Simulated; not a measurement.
# O6Tl6F2C2, PBE: a self-consistent calculation at fixed positions

Program: an electronic-structure code (development build), plane waves with its own PAW datasets. The cell is strained, with displaced atoms. It was generated, and needn't be a real material.

## Input

Lengths are in Å, energies in eV and positions fractional. Keys for the starting density, mixing and convergence are left out.

```yaml
crystal:
  lattice:
    - [3.973725, 6.664426, 0.122162]
    - [-3.651313, 6.536911, 0.079963]
    - [0.034102, 0.095343, 6.345417]
  atoms:
    - { symbol: O, position: [0.672781, 0.504874, 0.252253] }
    - { symbol: O, position: [0.323889, 0.493419, 0.741861] }
    - { symbol: O, position: [0.812218, 0.175231, 0.254553] }
    - { symbol: O, position: [0.198705, 0.819105, 0.747551] }
    - { symbol: O, position: [0.014945, 0.304352, 0.252616] }
    - { symbol: O, position: [0.993265, 0.692203, 0.747962] }
    - { symbol: Tl, position: [0.254585, 0.906698, 0.252827] }
    - { symbol: Tl, position: [0.745409, 0.099156, 0.74448] }
    - { symbol: Tl, position: [0.852461, 0.747469, 0.24426] }
    - { symbol: Tl, position: [0.162319, 0.258518, 0.749541] }
    - { symbol: F, position: [0.501531, 0.004722, 0.007643] }
    - { symbol: F, position: [0.496525, 0.997033, 0.501889] }
    - { symbol: C, position: [0.829115, 0.327774, 0.245578] }
    - { symbol: C, position: [0.177849, 0.670405, 0.741284] }
    - { symbol: Tl, position: [0.408578, 0.336064, 0.25437] }
    - { symbol: Tl, position: [0.594117, 0.656293, 0.749281] }
kpoints:
  mp_grid: { grid: [3, 3, 3], shift: [0.0, 0.0, 0.5] }
magnetization:
  spin_polarized: false
scf:
  occupations: { method: fermi_dirac }
  lower_state_search: "off"
hamiltonian:
  pseudopotentials: { kind: paw }
  xc: pbe
basis:
  ecutwfc: 420
```

## Result

- Free energy: -74187.5722 eV per cell, -4636.7233 eV per atom (its zero depends on the PAW datasets)
- Energy extrapolated to zero smearing: -74187.5722 eV per cell
- Valence electrons: 136
- k-points at the start of the run: 14
- Spin: not polarised

Electrons near each atom are the smooth valence density's integral over a sphere (radii in Å: O 0.95, Tl 1.40, F 0.96, C 1.06). The spheres may overlap, only waves up to 11 Å⁻¹ are summed, and the values aren't ionic charges.

| Atom | Electrons |
|---|---|
| O 1 | 5.93 |
| O 2 | 5.99 |
| O 3 | 6.03 |
| O 4 | 6.05 |
| O 5 | 5.80 |
| O 6 | 5.81 |
| Tl 7 | 11.11 |
| Tl 8 | 11.10 |
| Tl 9 | 11.10 |
| Tl 10 | 11.12 |
| F 11 | 6.62 |
| F 12 | 6.62 |
| C 13 | 6.08 |
| C 14 | 6.29 |
| Tl 15 | 11.11 |
| Tl 16 | 11.11 |

Long-wave Fourier components of the smooth valence density, as its integral over the cell times exp(-iG·r), in electrons:

| h k l | d, Å | Re | Im |
|---|---|---|---|
| 1 0 0 | 6.718 | -6.90 | -1.07 |
| 1 1 0 | 6.595 | -5.17 | 0.85 |
| 0 1 0 | 6.484 | 5.46 | -0.70 |
| 0 0 1 | 6.343 | -1.45 | -0.25 |
| 1 0 1 | 4.668 | 10.5 | 0.07 |
| 1 1 1 | 4.642 | -10.9 | 0.19 |
| 1 0 -1 | 4.558 | -9.78 | 1.50 |
| 0 1 1 | 4.548 | -10.5 | -1.23 |
| 0 1 -1 | 4.520 | 10.6 | 1.70 |
| 1 1 -1 | 4.505 | 9.07 | -0.16 |
| 2 1 0 | 3.877 | 0.59 | 2.21 |
| 1 -1 0 | 3.810 | -2.82 | -0.59 |
| 1 2 0 | 3.742 | -1.47 | 0.78 |
| 2 0 0 | 3.359 | -9.08 | 0.54 |

This state isn't known to be the ground state.
